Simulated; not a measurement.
# F12Bi2Ag, a composed functional: a self-consistent calculation at fixed positions

Program: an electronic-structure code (development build), plane waves with its own PAW datasets. The cell is a slab in vacuum. It was generated, and needn't be a real material.

## Input

Lengths are in Å, energies in eV and positions fractional. Keys for the starting density, mixing and convergence are left out.

```yaml
crystal:
  lattice:
    - [12.511263, 0.0, 0.0]
    - [0.534045, -5.718337, 0.0]
    - [0.0, 0.0, 10.966692]
  atoms:
    - { symbol: F, position: [0.457355, 0.786761, 0.277851] }
    - { symbol: F, position: [0.807386, 0.581003, 0.03355] }
    - { symbol: F, position: [0.437344, 0.264647, 0.172624] }
    - { symbol: F, position: [0.833409, 0.076478, 0.133676] }
    - { symbol: F, position: [0.24291, 0.033158, 0.126968] }
    - { symbol: F, position: [0.031206, 0.311405, 0.180925] }
    - { symbol: F, position: [0.381306, 0.61891, 0.00203] }
    - { symbol: F, position: [0.889454, 0.731814, 0.3067] }
    - { symbol: Bi, position: [0.305653, 0.347398, 0.084918] }
    - { symbol: Bi, position: [0.974041, 0.015318, 0.221467] }
    - { symbol: F, position: [0.655303, 0.495775, 0.265982] }
    - { symbol: F, position: [0.62499, 0.860769, 0.052853] }
    - { symbol: F, position: [0.242425, 0.563448, 0.228227] }
    - { symbol: F, position: [0.034685, 0.804055, 0.089613] }
    - { symbol: Ag, position: [0.630261, 0.179952, 0.161507] }
kpoints:
  mp_grid: { grid: [2, 3, 1], shift: [0.0, 0.0, 0.0] }
magnetization:
  spin_polarized: false
scf:
  occupations: { method: fermi_dirac }
  lower_state_search: "off"
hamiltonian:
  pseudopotentials: { kind: paw }
  xc: { exchange: { b88: 0.58, rpbe: 0.42 }, correlation: lyp }
basis:
  ecutwfc: 420
```

## Result

- Free energy: -42144.7380 eV per cell, -2809.6492 eV per atom (its zero depends on the PAW datasets)
- Energy extrapolated to zero smearing: -42144.3152 eV per cell
- Valence electrons: 133
- k-points at the start of the run: 4
- Spin: not polarised

Electrons near each atom are the smooth valence density's integral over a sphere (radii in Å: F 0.96, Bi 1.40, Ag 1.40). The spheres may overlap, only waves up to 11 Å⁻¹ are summed, and the values aren't ionic charges.

| Atom | Electrons |
|---|---|
| F 1 | 6.34 |
| F 2 | 6.33 |
| F 3 | 6.72 |
| F 4 | 6.67 |
| F 5 | 6.60 |
| F 6 | 6.66 |
| F 7 | 6.59 |
| F 8 | 6.53 |
| Bi 9 | 12.87 |
| Bi 10 | 12.94 |
| F 11 | 6.45 |
| F 12 | 6.45 |
| F 13 | 6.60 |
| F 14 | 6.65 |
| Ag 15 | 17.53 |

Long-wave Fourier components of the smooth valence density, as the integral over the cell of the density times exp(-iG·r), in electrons:

| h k l | d, Å | Re | Im |
|---|---|---|---|
| 1 0 0 | 12.457 | -5.05 | 4.22 |
| 0 0 1 | 10.967 | 62.2 | -93.0 |
| 1 0 1 | 8.231 | -1.39 | -4.64 |
| 1 0 -1 | 8.231 | -13.1 | -2.91 |
| 2 0 0 | 6.229 | 1.33 | 7.18 |
| 0 1 0 | 5.718 | 4.87 | -7.88 |
| 0 0 2 | 5.483 | -24.6 | -59.0 |
| 2 0 1 | 5.416 | -10.1 | -4.72 |
| 2 0 -1 | 5.416 | -8.86 | 10.5 |
| 1 1 0 | 5.391 | 9.82 | 22.5 |
| 0 1 1 | 5.070 | -9.61 | -18.7 |
| 0 1 -1 | 5.070 | 14.4 | -0.58 |
| 1 -1 0 | 5.023 | 14.0 | 2.44 |
| 1 0 2 | 5.019 | -9.85 | -4.19 |

This state isn't known to be the ground state.
